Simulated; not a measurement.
# FeSnAg2S4, PBE: a self-consistent calculation at fixed positions

Program: an electronic-structure code (development build), plane waves with its own PAW datasets. The cell is disordered. It was generated, and needn't be a real material.

## Input

Lengths are in Å, energies in eV and positions fractional. Keys for the starting density, mixing and convergence are left out.

```yaml
crystal:
  lattice:
    - [6.146024, 1.740954, -0.803325]
    - [-0.238572, 5.36025, -0.427131]
    - [0.008157, 0.485601, 5.780587]
  atoms:
    - { symbol: Fe, position: [0.466256, 0.912753, 0.675943] }
    - { symbol: Sn, position: [0.312497, 0.939167, 0.158293] }
    - { symbol: Ag, position: [0.555007, 0.393887, 0.443492] }
    - { symbol: Ag, position: [0.981104, 0.936584, 0.705362] }
    - { symbol: S, position: [0.675282, 0.13216, 0.036048] }
    - { symbol: S, position: [0.953565, 0.713599, 0.196286] }
    - { symbol: S, position: [0.85988, 0.475519, 0.818962] }
    - { symbol: S, position: [0.126927, 0.325417, 0.476372] }
kpoints:
  mp_grid: { grid: [3, 4, 3], shift: [0.0, 0.0, 0.5] }
magnetization:
  spin_polarized: false
scf:
  occupations: { method: fermi_dirac }
  lower_state_search: "off"
hamiltonian:
  pseudopotentials: { kind: paw }
  xc: pbe
basis:
  ecutwfc: 420
```

## Result

- Free energy: -29288.3666 eV per cell, -3661.0458 eV per atom (its zero depends on the PAW datasets)
- Energy extrapolated to zero smearing: -29288.1751 eV per cell
- Valence electrons: 92
- k-points at the start of the run: 19
- Spin: not polarised

Electrons near each atom are the smooth valence density's integral over a sphere (radii in Å: Fe 1.40, Sn 1.40, Ag 1.40, S 1.32). The spheres may overlap, only waves up to 11 Å⁻¹ are summed, and the values aren't ionic charges.

| Atom | Electrons |
|---|---|
| Fe 1 | 14.94 |
| Sn 2 | 11.98 |
| Ag 3 | 17.82 |
| Ag 4 | 17.82 |
| S 5 | 5.02 |
| S 6 | 4.99 |
| S 7 | 4.97 |
| S 8 | 5.02 |

Long-wave Fourier components of the smooth valence density, as its integral over the cell times exp(-iG·r), in electrons:

| h k l | d, Å | Re | Im |
|---|---|---|---|
| 1 0 0 | 6.221 | -8.89 | -0.24 |
| 0 0 1 | 5.769 | -17.0 | 11.4 |
| 0 1 0 | 5.227 | 20.2 | 4.09 |
| 1 1 0 | 4.575 | 11.9 | -4.59 |
| 1 0 -1 | 4.469 | 17.8 | -11.5 |
| 1 0 1 | 4.026 | 4.28 | 8.19 |
| 0 1 1 | 3.931 | 0.57 | 23.9 |
| 0 1 -1 | 3.819 | 18.0 | -9.05 |
| 1 1 -1 | 3.678 | -9.59 | -2.94 |
| 1 -1 0 | 3.601 | -1.59 | -19.9 |
| 1 1 1 | 3.498 | -8.39 | -4.20 |
| 1 -1 -1 | 3.171 | -3.43 | -0.39 |
| 2 0 0 | 3.110 | 27.3 | 4.68 |
| 2 1 0 | 3.007 | -9.22 | 20.7 |

This state isn't known to be the ground state.
